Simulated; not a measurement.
# Ba2Br2F2, PBE: a self-consistent calculation at fixed positions

Program: an electronic-structure code (development build), plane waves with its own PAW datasets. The cell is a slab in vacuum. It was generated, and needn't be a real material.

## Input

Lengths are in Å, energies in eV and positions fractional. Keys for the starting density, mixing and convergence are left out.

```yaml
crystal:
  lattice:
    - [4.553429, 0.0, 0.0]
    - [0.012694, -7.405866, 0.0]
    - [0.0, 0.0, 18.76508042]
  atoms:
    - { symbol: Ba, position: [0.251542, 0.211943, 0.54100943] }
    - { symbol: Ba, position: [0.734065, 0.795745, 0.43388086] }
    - { symbol: Br, position: [0.242169, 0.636476, 0.54851888] }
    - { symbol: Br, position: [0.745181, 0.385013, 0.43670719] }
    - { symbol: F, position: [0.722478, 0.006776, 0.56732722] }
    - { symbol: F, position: [0.195549, 0.998305, 0.43267279] }
kpoints:
  mp_grid: { grid: [4, 3, 1], shift: [0.5, 0.5, 0.0] }
magnetization:
  spin_polarized: false
scf:
  occupations: { method: fermi_dirac }
hamiltonian:
  pseudopotentials: { kind: paw }
  xc: pbe
basis:
  ecutwfc: 420
```

## Result

- Free energy: -19093.2680 eV per cell, -3182.2113 eV per atom (its zero depends on the PAW datasets)
- Energy extrapolated to zero smearing: -19093.2680 eV per cell
- Valence electrons: 48
- k-points at the start of the run: 6
- Spin: not polarised

Electrons near each atom are the smooth valence density's integral over a sphere (radii in Å: Ba 1.40, Br 1.40, F 0.96). The spheres may overlap, only waves up to 11 Å⁻¹ are summed, and the values aren't ionic charges.

| Atom | Electrons |
|---|---|
| Ba 1 | 7.33 |
| Ba 2 | 7.32 |
| Br 3 | 6.10 |
| Br 4 | 6.13 |
| F 5 | 6.64 |
| F 6 | 6.68 |

Long-wave Fourier components of the smooth valence density, as the integral over the cell of the density times exp(-iG·r), in electrons:

| h k l | d, Å | Re | Im |
|---|---|---|---|
| 0 0 1 | 18.765 | -43.8 | -1.95 |
| 0 0 2 | 9.383 | 32.6 | 2.98 |
| 0 1 0 | 7.406 | 9.13 | 0.26 |
| 0 1 1 | 6.889 | -6.45 | 0.20 |
| 0 1 -1 | 6.889 | -9.99 | -0.23 |
| 0 0 3 | 6.255 | -17.5 | -2.65 |
| 0 1 2 | 5.813 | 2.51 | -0.92 |
| 0 1 -2 | 5.813 | 8.81 | -0.26 |
| 0 1 3 | 4.779 | 1.85 | 1.62 |
| 0 1 -3 | 4.779 | -5.83 | 1.00 |
| 0 0 4 | 4.691 | 2.64 | 1.16 |
| 1 0 0 | 4.553 | 0.51 | 0.27 |
| 1 0 1 | 4.425 | 1.39 | -0.80 |
| 1 0 -1 | 4.425 | -2.34 | 1.23 |

This state isn't known to be the ground state.
